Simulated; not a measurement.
# PdRb2Br6, a composed functional: a self-consistent calculation at fixed positions

Program: an electronic-structure code (development build), plane waves with its own PAW datasets. The cell matches entry 1010637 of the Crystallography Open Database, at 0.993 times its volume per atom.

## Input

Lengths are in Å, energies in eV and positions fractional. Keys for the starting density, mixing and convergence are left out.

```yaml
crystal:
  lattice:
    - [0.0, 4.997968, 4.997968]
    - [4.997968, 0.0, 4.997968]
    - [4.997968, 4.997968, 0.0]
  atoms:
    - { symbol: Pd, position: [0.0, 0.0, 0.0] }
    - { symbol: Rb, position: [0.25, 0.25, 0.25] }
    - { symbol: Rb, position: [0.75, 0.75, 0.75] }
    - { symbol: Br, position: [0.75, 0.25, 0.25] }
    - { symbol: Br, position: [0.25, 0.75, 0.25] }
    - { symbol: Br, position: [0.25, 0.75, 0.75] }
    - { symbol: Br, position: [0.75, 0.25, 0.75] }
    - { symbol: Br, position: [0.25, 0.25, 0.75] }
    - { symbol: Br, position: [0.75, 0.75, 0.25] }
kpoints:
  mp_grid: { grid: [3, 3, 3], shift: [0.0, 0.0, 0.0] }
magnetization:
  spin_polarized: false
scf:
  occupations: { method: fermi_dirac, width: 0.0865 }
  lower_state_search: "off"
hamiltonian:
  pseudopotentials: { kind: paw }
  xc: { exchange: rpw86, correlation: lyp }
basis:
  ecutwfc: 420
```

## Result

- Free energy: -30536.0610 eV per cell, -3392.8957 eV per atom (its zero depends on the PAW datasets)
- Energy extrapolated to zero smearing: -30536.0487 eV per cell
- Valence electrons: 78
- k-points at the start of the run: 4
- Spin: not polarised

Electrons near each atom are the smooth valence density's integral over a sphere (radii in Å: Pd 1.40, Rb 1.40, Br 1.40). The spheres may overlap, only waves up to 11 Å⁻¹ are summed, and the values aren't ionic charges.

| Atom | Electrons |
|---|---|
| Pd 1 | 17.32 |
| Rb 2 | 7.45 |
| Rb 3 | 7.45 |
| Br 4 | 6.07 |
| Br 5 | 6.07 |
| Br 6 | 6.07 |
| Br 7 | 6.07 |
| Br 8 | 6.07 |
| Br 9 | 6.07 |

Long-wave Fourier components of the smooth valence density, as its integral over the cell times exp(-iG·r), in electrons:

| h k l | d, Å | Re | Im |
|---|---|---|---|
| 0 0 1 | 5.771 | 15.7 | 0.00 |
| 0 1 0 | 5.771 | 15.7 | 0.00 |
| 1 0 0 | 5.771 | 15.7 | 0.00 |
| 1 1 1 | 5.771 | 15.7 | 0.00 |
| 0 1 1 | 4.998 | 12.1 | 0.00 |
| 1 0 1 | 4.998 | 12.1 | 0.00 |
| 1 1 0 | 4.998 | 12.1 | 0.00 |
| 0 1 -1 | 3.534 | 15.2 | 0.00 |
| 1 0 -1 | 3.534 | 15.2 | 0.00 |
| 1 1 2 | 3.534 | 15.2 | 0.00 |
| 1 2 1 | 3.534 | 15.2 | 0.00 |
| 1 -1 0 | 3.534 | 15.2 | 0.00 |
| 2 1 1 | 3.534 | 15.2 | 0.00 |
| 0 1 2 | 3.014 | 11.6 | 0.00 |

This state isn't known to be the ground state.
